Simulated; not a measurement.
# SeSNa2Cu2, a composed functional: a self-consistent calculation at fixed positions

Program: an electronic-structure code (development build), plane waves with its own PAW datasets. The cell is a crystal's, with a point defect. It was generated, and needn't be a real material.

## Input

Lengths are in Å, energies in eV and positions fractional. Keys for the starting density, mixing and convergence are left out.

```yaml
crystal:
  lattice:
    - [3.967287, 0.000442, -0.001935]
    - [0.000442, 3.972429, 0.001766]
    - [-0.003218, 0.002938, 6.610519]
  atoms:
    - { symbol: Se, position: [0.228368, 0.269843, 0.734302] }
    - { symbol: S, position: [0.776287, 0.777667, 0.281971] }
    - { symbol: Na, position: [0.210807, 0.303749, 0.155013] }
    - { symbol: Na, position: [0.729008, 0.759719, 0.84621] }
    - { symbol: Cu, position: [0.715043, 0.255477, 0.480042] }
    - { symbol: Cu, position: [0.216767, 0.725042, 0.489731] }
kpoints:
  mp_grid: { grid: [5, 5, 3], shift: [0.0, 0.5, 0.5] }
magnetization:
  spin_polarized: false
scf:
  occupations: { method: fermi_dirac }
  lower_state_search: "off"
hamiltonian:
  pseudopotentials: { kind: paw }
  xc: { exchange: { rpbe: 0.81, b88: 0.19 }, correlation: pbe }
total_charge: 1
basis:
  ecutwfc: 420
```

## Result

- Free energy: -22633.5050 eV per cell, -3772.2508 eV per atom (its zero depends on the PAW datasets)
- Energy extrapolated to zero smearing: -22633.4502 eV per cell
- Valence electrons: 77
- k-points at the start of the run: 38
- Spin: not polarised

Electrons near each atom are the smooth valence density's integral over a sphere (radii in Å: Se 1.40, S 1.32, Na 1.40, Cu 1.40). The spheres may overlap, only waves up to 11 Å⁻¹ are summed, and the values aren't ionic charges.

| Atom | Electrons |
|---|---|
| Se 1 | 15.04 |
| S 2 | 5.36 |
| Na 3 | 8.31 |
| Na 4 | 8.29 |
| Cu 5 | 18.44 |
| Cu 6 | 18.50 |

Long-wave Fourier components of the smooth valence density, as its integral over the cell times exp(-iG·r), in electrons:

| h k l | d, Å | Re | Im |
|---|---|---|---|
| 0 0 1 | 6.611 | -28.6 | 6.16 |
| 0 1 0 | 3.972 | -5.99 | -8.62 |
| 1 0 0 | 3.967 | 3.01 | -8.68 |
| 0 1 1 | 3.406 | 4.42 | 1.38 |
| 0 1 -1 | 3.404 | -0.63 | 0.38 |
| 1 0 -1 | 3.403 | -3.92 | 1.67 |
| 1 0 1 | 3.400 | 4.54 | -0.12 |
| 0 0 2 | 3.305 | 10.5 | 4.68 |
| 1 1 0 | 2.807 | 1.48 | 8.47 |
| 1 -1 0 | 2.807 | -3.56 | 3.24 |
| 1 -1 -1 | 2.585 | 32.6 | -4.31 |
| 1 1 -1 | 2.584 | -33.7 | 3.05 |
| 1 1 1 | 2.584 | -29.3 | -17.7 |
| 1 -1 1 | 2.582 | 30.4 | 17.2 |

This state isn't known to be the ground state.
